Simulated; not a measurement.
# Cu5Fe5, r2SCAN: a self-consistent calculation at fixed positions

Program: an electronic-structure code (development build), plane waves with its own PAW datasets. The cell is a known structure type with other elements put in, then strained and with its atoms displaced. It was generated, and needn't be a real material.

## Input

Lengths are in Å, energies in eV and positions fractional. Keys for the starting density, mixing and convergence are left out.

```yaml
crystal:
  lattice:
    - [0.065245, 4.045591, -0.018667]
    - [5.85159, -1.926907, -0.051501]
    - [2.045232, -1.964102, -5.449245]
  atoms:
    - { symbol: Cu, position: [0.015304, 0.015094, 0.007018] }
    - { symbol: Cu, position: [0.238839, 0.263068, 0.232061] }
    - { symbol: Cu, position: [0.73835, 0.729164, 0.769675] }
    - { symbol: Cu, position: [0.084638, 0.445648, 0.77661] }
    - { symbol: Cu, position: [0.893298, 0.557724, 0.224698] }
    - { symbol: Fe, position: [0.510361, 0.506411, 0.505063] }
    - { symbol: Fe, position: [0.156125, 0.833506, 0.461365] }
    - { symbol: Fe, position: [0.840521, 0.149713, 0.548485] }
    - { symbol: Fe, position: [0.387958, 0.776883, 0.993552] }
    - { symbol: Fe, position: [0.624639, 0.21293, 0.011616] }
kpoints:
  mp_grid: { grid: [5, 4, 4], shift: [0.0, 0.0, 0.0] }
magnetization:
  spin_polarized: false
scf:
  occupations: { method: fermi_dirac }
  lower_state_search: "off"
hamiltonian:
  pseudopotentials: { kind: paw }
  xc: r2scan
basis:
  ecutwfc: 500
```

## Result

- Free energy: -55573.4778 eV per cell, -5557.3478 eV per atom (its zero depends on the PAW datasets)
- Energy extrapolated to zero smearing: -55573.0155 eV per cell
- Valence electrons: 175
- k-points at the start of the run: 42
- Spin: not polarised

Electrons near each atom are the smooth valence density's integral over a sphere (radii in Å: Cu 1.40, Fe 1.40). The spheres may overlap, only waves up to 11 Å⁻¹ are summed, and the values aren't ionic charges.

| Atom | Electrons |
|---|---|
| Cu 1 | 19.16 |
| Cu 2 | 18.93 |
| Cu 3 | 18.97 |
| Cu 4 | 18.96 |
| Cu 5 | 18.88 |
| Fe 6 | 15.62 |
| Fe 7 | 15.54 |
| Fe 8 | 15.46 |
| Fe 9 | 15.62 |
| Fe 10 | 15.67 |

Long-wave Fourier components of the smooth valence density, as its integral over the cell times exp(-iG·r), in electrons:

| h k l | d, Å | Re | Im |
|---|---|---|---|
| 0 1 0 | 5.476 | -12.0 | 0.19 |
| 0 0 1 | 5.437 | 13.8 | 0.03 |
| 0 1 1 | 4.842 | -1.19 | -4.22 |
| 1 0 0 | 3.774 | 24.4 | 2.02 |
| 1 -1 -1 | 3.690 | 22.3 | 3.42 |
| 1 0 -1 | 3.466 | 18.8 | 0.33 |
| 1 -1 0 | 3.432 | 10.7 | 1.54 |
| 0 1 -1 | 3.302 | 29.9 | -1.12 |
| 0 2 1 | 2.909 | -16.1 | -1.52 |
| 0 1 2 | 2.891 | 30.5 | -2.04 |
| 1 1 0 | 2.861 | 2.87 | -6.92 |
| 1 0 1 | 2.831 | -15.4 | -2.45 |
| 1 -1 -2 | 2.777 | -14.2 | 2.32 |
| 1 -2 -1 | 2.770 | 3.04 | -3.04 |

This state isn't known to be the ground state.
